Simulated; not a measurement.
# Ga4Ti2Er, r2SCAN: a self-consistent calculation at fixed positions

Program: an electronic-structure code (development build), plane waves with its own PAW datasets. The cell is strained, with displaced atoms. It was generated, and needn't be a real material.

## Input

Lengths are in Å, energies in eV and positions fractional. Keys for the starting density, mixing and convergence are left out.

```yaml
crystal:
  lattice:
    - [0.075116, -0.144407, 5.619197]
    - [3.314735, -3.337848, 2.944162]
    - [3.297039, 3.395268, -2.852073]
  atoms:
    - { symbol: Ga, position: [0.28673, 0.041949, 0.638387] }
    - { symbol: Ga, position: [0.282817, 0.409229, 0.961697] }
    - { symbol: Ga, position: [0.712163, 0.992517, 0.419221] }
    - { symbol: Ga, position: [0.693242, 0.643675, 0.038413] }
    - { symbol: Ti, position: [0.833997, 0.44893, 0.530702] }
    - { symbol: Ti, position: [0.246665, 0.525455, 0.48839] }
    - { symbol: Er, position: [0.022502, 0.990008, 0.994187] }
kpoints:
  mp_grid: { grid: [4, 4, 4], shift: [0.5, 0.5, 0.5] }
magnetization:
  spin_polarized: false
scf:
  occupations: { method: fermi_dirac }
  lower_state_search: standard
hamiltonian:
  pseudopotentials: { kind: paw }
  xc: r2scan
basis:
  ecutwfc: 500
```

## Result

- Free energy: -32268.0473 eV per cell, -4609.7210 eV per atom (its zero depends on the PAW datasets)
- Energy extrapolated to zero smearing: -32267.7992 eV per cell
- Valence electrons: 98
- k-points at the start of the run: 32
- Spin: not polarised

Electrons near each atom are the smooth valence density's integral over a sphere (radii in Å: Ga 1.40, Ti 1.40, Er 1.40). The spheres may overlap, only waves up to 11 Å⁻¹ are summed, and the values aren't ionic charges.

| Atom | Electrons |
|---|---|
| Ga 1 | 12.56 |
| Ga 2 | 12.44 |
| Ga 3 | 12.32 |
| Ga 4 | 12.27 |
| Ti 5 | 11.16 |
| Ti 6 | 10.87 |
| Er 7 | 20.04 |

Long-wave Fourier components of the smooth valence density, as its integral over the cell times exp(-iG·r), in electrons:

| h k l | d, Å | Re | Im |
|---|---|---|---|
| 0 0 1 | 4.707 | 3.74 | 4.89 |
| 0 1 0 | 4.621 | 5.02 | -0.03 |
| 1 1 -1 | 4.386 | 4.86 | -1.90 |
| 1 1 0 | 4.338 | -0.63 | 0.41 |
| 1 0 -1 | 4.220 | -5.19 | -5.17 |
| 1 0 0 | 4.163 | 11.2 | -4.16 |
| 0 1 1 | 3.305 | 8.08 | 7.36 |
| 0 1 -1 | 3.291 | -3.32 | 4.11 |
| 2 1 -1 | 2.806 | 36.1 | 2.44 |
| 1 1 -2 | 2.662 | 30.3 | 1.38 |
| 1 2 -1 | 2.659 | 28.5 | -4.26 |
| 1 2 0 | 2.651 | 17.2 | -2.07 |
| 1 1 1 | 2.630 | 18.8 | -4.25 |
| 1 0 -2 | 2.627 | 15.6 | 1.82 |

This state isn't known to be the ground state.
